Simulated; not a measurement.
# Cu2Sn2Cl8, a composed functional: a self-consistent calculation at fixed positions

Program: an electronic-structure code (development build), plane waves with its own PAW datasets. The cell is a known structure type with other elements put in, then strained and with its atoms displaced. It was generated, and needn't be a real material.

## Input

Lengths are in Å, energies in eV and positions fractional. Keys for the starting density, mixing and convergence are left out.

```yaml
crystal:
  lattice:
    - [5.609131, -0.005291, -0.000189]
    - [-0.005291, 5.591498, 0.013567]
    - [-0.000356, 0.025573, 10.562719]
  atoms:
    - { symbol: Cu, position: [0.995803, 0.014483, 0.499213] }
    - { symbol: Cu, position: [0.000131, 0.006198, 0.99197] }
    - { symbol: Sn, position: [0.9995, 0.51008, 0.250882] }
    - { symbol: Sn, position: [0.490675, 0.991362, 0.746299] }
    - { symbol: Cl, position: [0.236717, 0.269893, 0.382629] }
    - { symbol: Cl, position: [0.266227, 0.764596, 0.625455] }
    - { symbol: Cl, position: [0.764404, 0.730354, 0.373266] }
    - { symbol: Cl, position: [0.725348, 0.231418, 0.62159] }
    - { symbol: Cl, position: [0.24212, 0.741009, 0.127642] }
    - { symbol: Cl, position: [0.275268, 0.224282, 0.872638] }
    - { symbol: Cl, position: [0.76428, 0.271982, 0.124532] }
    - { symbol: Cl, position: [0.729518, 0.748999, 0.875875] }
kpoints:
  mp_grid: { grid: [3, 3, 2], shift: [0.5, 0.5, 0.5] }
magnetization:
  spin_polarized: false
scf:
  occupations: { method: fermi_dirac }
  lower_state_search: "off"
hamiltonian:
  pseudopotentials: { kind: paw }
  xc: { exchange: { rpw86: 0.75, b88: 0.25 }, correlation: pbe }
basis:
  ecutwfc: 420
```

## Result

- Free energy: -34171.0687 eV per cell, -2847.5891 eV per atom (its zero depends on the PAW datasets)
- Energy extrapolated to zero smearing: -34170.9659 eV per cell
- Valence electrons: 122
- k-points at the start of the run: 9
- Spin: not polarised

Electrons near each atom are the smooth valence density's integral over a sphere (radii in Å: Cu 1.40, Sn 1.40, Cl 1.28). The spheres may overlap, only waves up to 11 Å⁻¹ are summed, and the values aren't ionic charges.

| Atom | Electrons |
|---|---|
| Cu 1 | 18.40 |
| Cu 2 | 18.33 |
| Sn 3 | 12.61 |
| Sn 4 | 12.70 |
| Cl 5 | 6.28 |
| Cl 6 | 6.34 |
| Cl 7 | 6.32 |
| Cl 8 | 6.30 |
| Cl 9 | 6.29 |
| Cl 10 | 6.34 |
| Cl 11 | 6.28 |
| Cl 12 | 6.26 |

Long-wave Fourier components of the smooth valence density, as its integral over the cell times exp(-iG·r), in electrons:

| h k l | d, Å | Re | Im |
|---|---|---|---|
| 0 0 1 | 10.563 | -0.75 | 0.88 |
| 1 0 0 | 5.609 | 33.4 | -0.19 |
| 0 1 0 | 5.591 | 34.1 | -0.80 |
| 0 0 2 | 5.281 | 12.2 | 1.49 |
| 1 0 -1 | 4.954 | -1.02 | 24.2 |
| 1 0 1 | 4.954 | 0.87 | -24.4 |
| 0 1 1 | 4.952 | 0.19 | 26.9 |
| 0 1 -1 | 4.932 | -0.51 | -24.3 |
| 1 -1 0 | 3.964 | 12.0 | 0.56 |
| 1 1 0 | 3.956 | 12.3 | -3.02 |
| 0 1 2 | 3.849 | 31.7 | -3.23 |
| 1 0 -2 | 3.845 | 31.8 | -1.36 |
| 1 0 2 | 3.845 | 31.5 | 3.32 |
| 0 1 -2 | 3.830 | 31.5 | -4.68 |

This state isn't known to be the ground state.
